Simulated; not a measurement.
# Se2KCr, r2SCAN with spin-orbit coupling: a self-consistent calculation at fixed positions

Program: an electronic-structure code (development build), plane waves with its own PAW datasets. The cell is a known structure type with other elements put in, then strained and with its atoms displaced. It was generated, and needn't be a real material.

## Input

Lengths are in Å, energies in eV and positions fractional. Keys for the starting density, mixing and convergence are left out.

```yaml
crystal:
  lattice:
    - [3.698868, 0.035998, 0.001741]
    - [-1.818259, 3.202951, -0.002252]
    - [-0.017389, -2.150406, 7.182067]
  atoms:
    - { symbol: Se, position: [0.313053, 0.587233, 0.838647] }
    - { symbol: Se, position: [0.740156, 0.405216, 0.172501] }
    - { symbol: K, position: [0.464392, 0.982683, 0.495684] }
    - { symbol: Cr, position: [0.970195, 0.02491, 0.00483] }
kpoints:
  mp_grid: { grid: [6, 6, 3], shift: [0.0, 0.5, 0.5] }
magnetization:
  noncollinear: true
  spin_orbit: true
scf:
  occupations: { method: fermi_dirac }
hamiltonian:
  pseudopotentials: { kind: paw_fr }
  xc: r2scan
basis:
  ecutwfc: 500
```

## Result

- Free energy: -15874.8635 eV per cell, -3968.7159 eV per atom (its zero depends on the PAW datasets)
- Energy extrapolated to zero smearing: -15874.7791 eV per cell
- Valence electrons: 55
- k-points at the start of the run: 54
- Spin: spinor wavefunctions, with every site's spin moment under 0.01 μB

Electrons near each atom are the smooth valence density's integral over a sphere (radii in Å: Se 1.40, K 1.40, Cr 1.40). The spheres may overlap, only waves up to 11 Å⁻¹ are summed, and the values aren't ionic charges.

| Atom | Electrons |
|---|---|
| Se 1 | 15.29 |
| Se 2 | 15.38 |
| K 3 | 7.90 |
| Cr 4 | 13.79 |

Long-wave Fourier components of the smooth valence density, as its integral over the cell times exp(-iG·r), in electrons:

| h k l | d, Å | Re | Im |
|---|---|---|---|
| 0 0 1 | 7.181 | 19.9 | -1.11 |
| 0 0 2 | 3.591 | 3.82 | 0.54 |
| 1 0 0 | 3.199 | -0.68 | 1.52 |
| 0 1 -1 | 3.186 | 5.54 | -1.61 |
| 1 -1 0 | 3.146 | -3.56 | 4.15 |
| 1 0 -1 | 3.098 | -6.75 | 5.96 |
| 0 1 0 | 3.085 | -4.14 | -1.40 |
| 1 -1 1 | 3.051 | -7.12 | 8.61 |
| 1 0 1 | 2.773 | 28.2 | -0.47 |
| 0 1 -2 | 2.765 | 31.8 | 1.12 |
| 1 -1 -1 | 2.737 | 25.9 | 1.61 |
| 1 0 -2 | 2.586 | -10.3 | 2.78 |
| 0 1 1 | 2.579 | -13.4 | -1.98 |
| 1 -1 2 | 2.561 | -8.31 | 4.94 |

A later search on this cell and these settings reached a state 438 meV per atom lower, so the state above isn't the ground state.
